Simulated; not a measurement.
# AgCrSe2, PBE0: a self-consistent calculation at fixed positions

Program: an electronic-structure code (development build), plane waves with its own PAW datasets. The cell matches entry 9012116 of the Crystallography Open Database, at 0.975 times its volume per atom.

## Input

Lengths are in Å, energies in eV and positions fractional. Keys for the starting density, mixing and convergence are left out.

```yaml
crystal:
  lattice:
    - [1.829541, 3.168858, 0.0]
    - [-1.829541, 3.168858, 0.0]
    - [-1.829541, 1.056283, 6.949658]
  atoms:
    - { symbol: Ag, position: [0.1518, 0.6964, 0.4554], spin: 0.0 }
    - { symbol: Cr, position: [0.0, 0.0, 0.0], spin: 3.0 }
    - { symbol: Se, position: [0.2694, 0.4612, 0.8082], spin: 0.0 }
    - { symbol: Se, position: [0.7335, 0.533, 0.2005], spin: 0.0 }
kpoints:
  mp_grid: { grid: [6, 6, 3], shift: [0, 0, 0] }
magnetization:
  spin_polarized: true
scf:
  occupations: { method: fermi_dirac }
hamiltonian:
  pseudopotentials: { kind: paw }
  xc: pbe0
basis:
  ecutwfc: 420
```

## Result

- Free energy: -21913.3760 eV per cell, -5478.3440 eV per atom (its zero depends on the PAW datasets)
- Energy extrapolated to zero smearing: -21913.3760 eV per cell
- Valence electrons: 65
- k-points at the start of the run: 34
- Spin: collinear
- Total spin moment of the cell: about 3.0 μB

Electrons near each atom are the smooth valence density's integral over a sphere (radii in Å: Ag 1.40, Cr 1.40, Se 1.40). The spheres may overlap, only waves up to 11 Å⁻¹ are summed, and the values aren't ionic charges. The spin moments are the program's own, from other spheres that don't overlap.

| Atom | Electrons | Spin moment, μB |
|---|---|---|
| Ag 1 | 18.07 | -0.01 |
| Cr 2 | 13.33 | 2.96 |
| Se 3 | 15.23 | -0.12 |
| Se 4 | 15.21 | -0.08 |

Long-wave Fourier components of the smooth valence density, as its integral over the cell times exp(-iG·r), in electrons:

| h k l | d, Å | Re | Im |
|---|---|---|---|
| 0 0 1 | 6.950 | 5.79 | -5.06 |
| 0 0 2 | 3.475 | 3.43 | 8.40 |
| 0 1 1 | 3.133 | 14.6 | -10.6 |
| 1 1 0 | 3.133 | 14.6 | 10.6 |
| 1 0 0 | 3.133 | 14.6 | -10.6 |
| 1 0 -1 | 3.032 | -16.2 | 11.6 |
| 1 1 1 | 3.032 | -16.2 | -11.6 |
| 0 1 0 | 3.032 | -16.2 | 11.6 |
| 0 1 2 | 2.708 | 17.8 | 6.64 |
| 1 1 -1 | 2.708 | 17.8 | -6.64 |
| 1 0 1 | 2.708 | 17.8 | 6.64 |
| 1 0 -2 | 2.523 | -1.43 | -11.5 |
| 0 1 -1 | 2.523 | -1.43 | -11.5 |
| 1 1 2 | 2.523 | -1.43 | 11.5 |

This state isn't known to be the ground state.
